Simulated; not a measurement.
# Co4Se8, PBE: a self-consistent calculation at fixed positions

Program: an electronic-structure code (development build), plane waves with its own PAW datasets. The cell is a known structure type with other elements put in, then strained and with its atoms displaced. It was generated, and needn't be a real material.

## Input

Lengths are in Å, energies in eV and positions fractional. Keys for the starting density, mixing and convergence are left out.

```yaml
crystal:
  lattice:
    - [6.247948, -0.01508, -0.030557]
    - [-0.01508, 6.069288, -0.098475]
    - [-0.030557, -0.098475, 6.292408]
  atoms:
    - { symbol: Co, position: [0.983782, 0.977503, 0.010435] }
    - { symbol: Co, position: [0.483562, 0.000945, 0.506573] }
    - { symbol: Co, position: [0.483823, 0.49816, 0.01871] }
    - { symbol: Co, position: [0.975418, 0.460674, 0.480267] }
    - { symbol: Se, position: [0.396512, 0.375199, 0.397978] }
    - { symbol: Se, position: [0.14023, 0.630799, 0.86115] }
    - { symbol: Se, position: [0.904589, 0.142873, 0.591836] }
    - { symbol: Se, position: [0.618413, 0.91533, 0.122978] }
    - { symbol: Se, position: [0.590112, 0.582128, 0.613815] }
    - { symbol: Se, position: [0.880065, 0.389143, 0.098328] }
    - { symbol: Se, position: [0.127587, 0.903413, 0.351887] }
    - { symbol: Se, position: [0.361576, 0.078438, 0.897697] }
kpoints:
  mp_grid: { grid: [3, 3, 3], shift: [0.0, 0.0, 0.0] }
magnetization:
  spin_polarized: false
scf:
  occupations: { method: fermi_dirac }
  lower_state_search: "off"
hamiltonian:
  pseudopotentials: { kind: paw }
  xc: pbe
basis:
  ecutwfc: 420
```

## Result

- Free energy: -64256.7176 eV per cell, -5354.7265 eV per atom (its zero depends on the PAW datasets)
- Energy extrapolated to zero smearing: -64256.5293 eV per cell
- Valence electrons: 196
- k-points at the start of the run: 14
- Spin: not polarised

Electrons near each atom are the smooth valence density's integral over a sphere (radii in Å: Co 1.39, Se 1.40). The spheres may overlap, only waves up to 11 Å⁻¹ are summed, and the values aren't ionic charges.

| Atom | Electrons |
|---|---|
| Co 1 | 16.58 |
| Co 2 | 16.42 |
| Co 3 | 16.34 |
| Co 4 | 16.64 |
| Se 5 | 15.17 |
| Se 6 | 14.90 |
| Se 7 | 15.10 |
| Se 8 | 14.99 |
| Se 9 | 15.12 |
| Se 10 | 14.89 |
| Se 11 | 14.97 |
| Se 12 | 14.97 |

Long-wave Fourier components of the smooth valence density, as the integral over the cell of the density times exp(-iG·r), in electrons:

| h k l | d, Å | Re | Im |
|---|---|---|---|
| 0 0 1 | 6.290 | -0.24 | -5.78 |
| 1 0 0 | 6.248 | -1.97 | -4.91 |
| 0 1 0 | 6.067 | 2.61 | -6.19 |
| 1 0 -1 | 4.455 | -2.53 | 0.48 |
| 0 1 -1 | 4.438 | 7.86 | 16.3 |
| 1 0 1 | 4.411 | 6.42 | -2.65 |
| 1 -1 0 | 4.364 | -3.47 | -2.01 |
| 1 1 0 | 4.341 | 9.14 | -8.98 |
| 0 1 1 | 4.299 | 3.06 | 6.31 |
| 1 1 -1 | 3.623 | 10.8 | 8.93 |
| 1 -1 1 | 3.613 | 9.66 | -4.58 |
| 1 -1 -1 | 3.559 | 13.9 | 1.38 |
| 1 1 1 | 3.524 | 15.3 | 12.0 |
| 0 0 2 | 3.145 | 61.8 | -2.47 |

This state isn't known to be the ground state. Spin polarisation was switched off, and a magnetic state may lie much lower.
